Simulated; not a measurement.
# Pr3Ga3I3, PBE: a self-consistent calculation at fixed positions

Program: an electronic-structure code (development build), plane waves with its own PAW datasets. The cell is a known structure type with other elements put in, then strained and with its atoms displaced. It was generated, and needn't be a real material.

## Input

Lengths are in Å, energies in eV and positions fractional. Keys for the starting density, mixing and convergence are left out.

```yaml
crystal:
  lattice:
    - [4.410953, 7.484387, -0.076334]
    - [-4.213522, 7.370401, -0.146838]
    - [0.042713, -0.07806, 4.94699]
  atoms:
    - { symbol: Pr, position: [0.422565, 0.557874, 0.946758], spin: 2.0 }
    - { symbol: Pr, position: [0.59354, 0.986388, 0.974719], spin: 2.0 }
    - { symbol: Pr, position: [0.965579, 0.461065, 0.02567], spin: 2.0 }
    - { symbol: Ga, position: [0.995254, 0.018021, 0.027259] }
    - { symbol: Ga, position: [0.323398, 0.359237, 0.471503] }
    - { symbol: Ga, position: [0.665401, 0.689983, 0.509508] }
    - { symbol: I, position: [0.742845, 0.206452, 0.495804] }
    - { symbol: I, position: [0.22346, 0.965729, 0.4854] }
    - { symbol: I, position: [0.022933, 0.733198, 0.485693] }
kpoints:
  mp_grid: { grid: [3, 3, 4], shift: [0.0, 0.0, 0.5] }
magnetization:
  spin_polarized: true
scf:
  occupations: { method: fermi_dirac }
hamiltonian:
  pseudopotentials: { kind: paw }
  xc: pbe
basis:
  ecutwfc: 420
```

## Result

- Free energy: -54693.2504 eV per cell, -6077.0278 eV per atom (its zero depends on the PAW datasets)
- Energy extrapolated to zero smearing: -54692.9451 eV per cell
- Valence electrons: 129
- k-points at the start of the run: 18
- Spin: collinear
- Total spin moment of the cell: about 9.2 μB

Electrons near each atom are the smooth valence density's integral over a sphere (radii in Å: Pr 1.40, Ga 1.40, I 1.40). The spheres may overlap, only waves up to 11 Å⁻¹ are summed, and the values aren't ionic charges. The spin moments are the program's own, from other spheres that don't overlap.

| Atom | Electrons | Spin moment, μB |
|---|---|---|
| Pr 1 | 10.37 | 2.53 |
| Pr 2 | 10.36 | 2.53 |
| Pr 3 | 10.37 | 2.59 |
| Ga 4 | 11.74 | 0.09 |
| Ga 5 | 11.77 | 0.05 |
| Ga 6 | 11.77 | 0.10 |
| I 7 | 15.07 | 0.00 |
| I 8 | 15.05 | 0.01 |
| I 9 | 15.06 | 0.01 |

Long-wave Fourier components of the smooth valence density, as its integral over the cell times exp(-iG·r), in electrons:

| h k l | d, Å | Re | Im |
|---|---|---|---|
| 1 0 0 | 7.544 | 9.47 | 1.29 |
| 1 1 0 | 7.423 | 11.9 | 8.15 |
| 0 1 0 | 7.370 | 7.41 | 6.50 |
| 0 0 1 | 4.945 | -25.7 | -3.08 |
| 2 1 0 | 4.343 | 9.47 | -1.66 |
| 1 -1 0 | 4.311 | 6.19 | -5.30 |
| 1 2 0 | 4.243 | 23.5 | -19.5 |
| 1 1 -1 | 4.176 | -3.45 | -6.15 |
| 0 1 -1 | 4.165 | 1.89 | -2.66 |
| 1 0 -1 | 4.137 | 3.11 | 11.9 |
| 1 0 1 | 4.134 | -1.53 | -2.55 |
| 1 1 1 | 4.057 | -1.89 | -5.09 |
| 0 1 1 | 4.050 | -2.99 | -6.29 |
| 2 0 0 | 3.772 | 0.69 | -6.21 |

This state isn't known to be the ground state. An open f shell has many self-consistent states, and a run often ends in a higher one.
